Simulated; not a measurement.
# O3Sn2Pb2, revPBE0: a self-consistent calculation at fixed positions

Program: an electronic-structure code (development build), plane waves with its own PAW datasets. The cell is a known structure type with other elements put in, at an estimated volume. It was generated, and needn't be a real material.

## Input

Lengths are in Å, energies in eV and positions fractional. Keys for the starting density, mixing and convergence are left out.

```yaml
crystal:
  lattice:
    - [2.871525, 4.973627, 0.0]
    - [-2.871525, 4.973627, 0.0]
    - [0.0, -3.315748, 4.75002]
  atoms:
    - { symbol: O, position: [0.0, 0.0, 0.5] }
    - { symbol: O, position: [0.5, 0.0, 0.5] }
    - { symbol: O, position: [0.0, 0.5, 0.5] }
    - { symbol: Sn, position: [0.2351, 0.2351, 0.7053] }
    - { symbol: Sn, position: [0.7649, 0.7649, 0.2947] }
    - { symbol: Pb, position: [0.0, 0.0, 0.0] }
    - { symbol: Pb, position: [0.5, 0.5, 0.5] }
kpoints:
  mp_grid: { grid: [2, 2, 2], shift: [0, 0, 0] }
magnetization:
  spin_polarized: false
scf:
  occupations: { method: fermi_dirac }
hamiltonian:
  pseudopotentials: { kind: paw }
  xc: revpbe0
basis:
  ecutwfc: 420
```

## Result

The hybrid ran on the mesh above. Its free energy and density were then corrected to a 4×4×4 mesh, by adding the change that a revPBE run showed between the two meshes.

- Free energy: -37594.8487 eV per cell, -5370.6927 eV per atom (its zero depends on the PAW datasets)
- Valence electrons: 74
- k-points at the start of the run: 4
- Spin: not polarised

Electrons near each atom are the smooth valence density's integral over a sphere (radii in Å: O 0.95, Sn 1.40, Pb 1.40). The spheres may overlap, only waves up to 11 Å⁻¹ are summed, and the values aren't ionic charges.

| Atom | Electrons |
|---|---|
| O 1 | 5.84 |
| O 2 | 5.84 |
| O 3 | 5.84 |
| Sn 4 | 12.89 |
| Sn 5 | 12.89 |
| Pb 6 | 11.84 |
| Pb 7 | 11.81 |

Long-wave Fourier components of the smooth valence density, as its integral over the cell times exp(-iG·r), in electrons:

| h k l | d, Å | Re | Im |
|---|---|---|---|
| 0 0 1 | 4.750 | -21.8 | 0.00 |
| 0 1 0 | 4.696 | 7.32 | 0.00 |
| 1 0 0 | 4.696 | 7.32 | 0.00 |
| 1 1 -1 | 4.696 | 7.32 | 0.00 |
| 1 1 0 | 4.078 | -5.79 | 0.00 |
| 0 1 -1 | 4.078 | -5.79 | 0.00 |
| 1 0 -1 | 4.078 | -5.79 | 0.00 |
| 0 1 1 | 2.896 | 24.5 | 0.00 |
| 1 0 1 | 2.896 | 24.5 | 0.00 |
| 1 1 -2 | 2.896 | 24.5 | 0.00 |
| 1 2 -1 | 2.872 | 25.4 | 0.00 |
| 1 -1 0 | 2.872 | 25.4 | 0.00 |
| 2 1 -1 | 2.872 | 25.4 | 0.00 |
| 1 1 1 | 2.473 | 9.86 | 0.00 |

This state isn't known to be the ground state.
